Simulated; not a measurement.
# Nd6Sn2N2, PBE: a self-consistent calculation at fixed positions

Program: an electronic-structure code (development build), plane waves with its own PAW datasets. The cell is a known structure type with other elements put in, at an estimated volume. It was generated, and needn't be a real material.

## Input

Lengths are in Å, energies in eV and positions fractional. Keys for the starting density, mixing and convergence are left out.

```yaml
crystal:
  lattice:
    - [4.92175828, 0.0, 4.92175828]
    - [0.0, 4.92175828, 0.0]
    - [4.92175828, 0.0, -4.92175828]
  atoms:
    - { symbol: Nd, position: [0.25, 0.5, 0.25], spin: 3.0 }
    - { symbol: Nd, position: [0.75, 0.5, 0.75], spin: 3.0 }
    - { symbol: Nd, position: [0.25, 0.5, 0.75], spin: 3.0 }
    - { symbol: Nd, position: [0.75, 0.5, 0.25], spin: 3.0 }
    - { symbol: Nd, position: [0.0, 0.0, 0.5], spin: 3.0 }
    - { symbol: Nd, position: [0.5, 0.0, 0.0], spin: 3.0 }
    - { symbol: Sn, position: [0.0, 0.0, 0.0] }
    - { symbol: Sn, position: [0.5, 0.0, 0.5] }
    - { symbol: "N", position: [0.0, 0.5, 0.5] }
    - { symbol: "N", position: [0.5, 0.5, 0.0] }
kpoints:
  mp_grid: { grid: [3, 4, 3], shift: [0.0, 0.0, 0.0] }
magnetization:
  spin_polarized: true
scf:
  occupations: { method: gaussian, width: 0.0623 }
hamiltonian:
  pseudopotentials: { kind: paw }
  xc: pbe
basis:
  ecutwfc: 420
```

## Result

- Free energy: -56812.2421 eV per cell, -5681.2242 eV per atom (its zero depends on the PAW datasets)
- Energy extrapolated to zero smearing: -56812.2291 eV per cell
- Valence electrons: 122
- k-points at the start of the run: 19 (the crystal's symmetry wasn't imposed)
- Spin: collinear
- Total spin moment of the cell: about 21.6 μB

Electrons near each atom are the smooth valence density's integral over a sphere (radii in Å: Nd 1.40, Sn 1.40, N 1.02). The spheres may overlap, only waves up to 11 Å⁻¹ are summed, and the values aren't ionic charges. The spin moments are the program's own, from other spheres that don't overlap.

| Atom | Electrons | Spin moment, μB |
|---|---|---|
| Nd 1 | 11.66 | 3.19 |
| Nd 2 | 11.66 | 3.17 |
| Nd 3 | 11.66 | 3.17 |
| Nd 4 | 11.66 | 3.19 |
| Nd 5 | 11.67 | 3.20 |
| Nd 6 | 11.67 | 3.20 |
| Sn 7 | 12.32 | -0.09 |
| Sn 8 | 12.32 | -0.09 |
| N 9 | 4.85 | -0.19 |
| N 10 | 4.85 | -0.19 |

Long-wave Fourier components of the smooth valence density, as its integral over the cell times exp(-iG·r), in electrons:

| h k l | d, Å | Re | Im |
|---|---|---|---|
| 0 1 0 | 4.922 | -6.83 | 0.00 |
| 1 0 1 | 4.922 | -6.82 | 0.00 |
| 1 0 -1 | 4.922 | -6.82 | 0.00 |
| 0 0 2 | 3.480 | 10.7 | 0.00 |
| 1 1 1 | 3.480 | 10.7 | 0.00 |
| 1 1 -1 | 3.480 | 10.7 | 0.00 |
| 1 -1 1 | 3.480 | 10.7 | 0.00 |
| 1 -1 -1 | 3.480 | 10.7 | 0.00 |
| 2 0 0 | 3.480 | 10.7 | 0.00 |
| 0 1 2 | 2.842 | 45.6 | 0.00 |
| 0 1 -2 | 2.842 | 45.6 | 0.00 |
| 2 1 0 | 2.842 | 45.6 | 0.00 |
| 2 -1 0 | 2.842 | 45.6 | 0.00 |
| 0 2 0 | 2.461 | 48.7 | 0.00 |

This state isn't known to be the ground state. An open f shell has many self-consistent states, and a run often ends in a higher one.
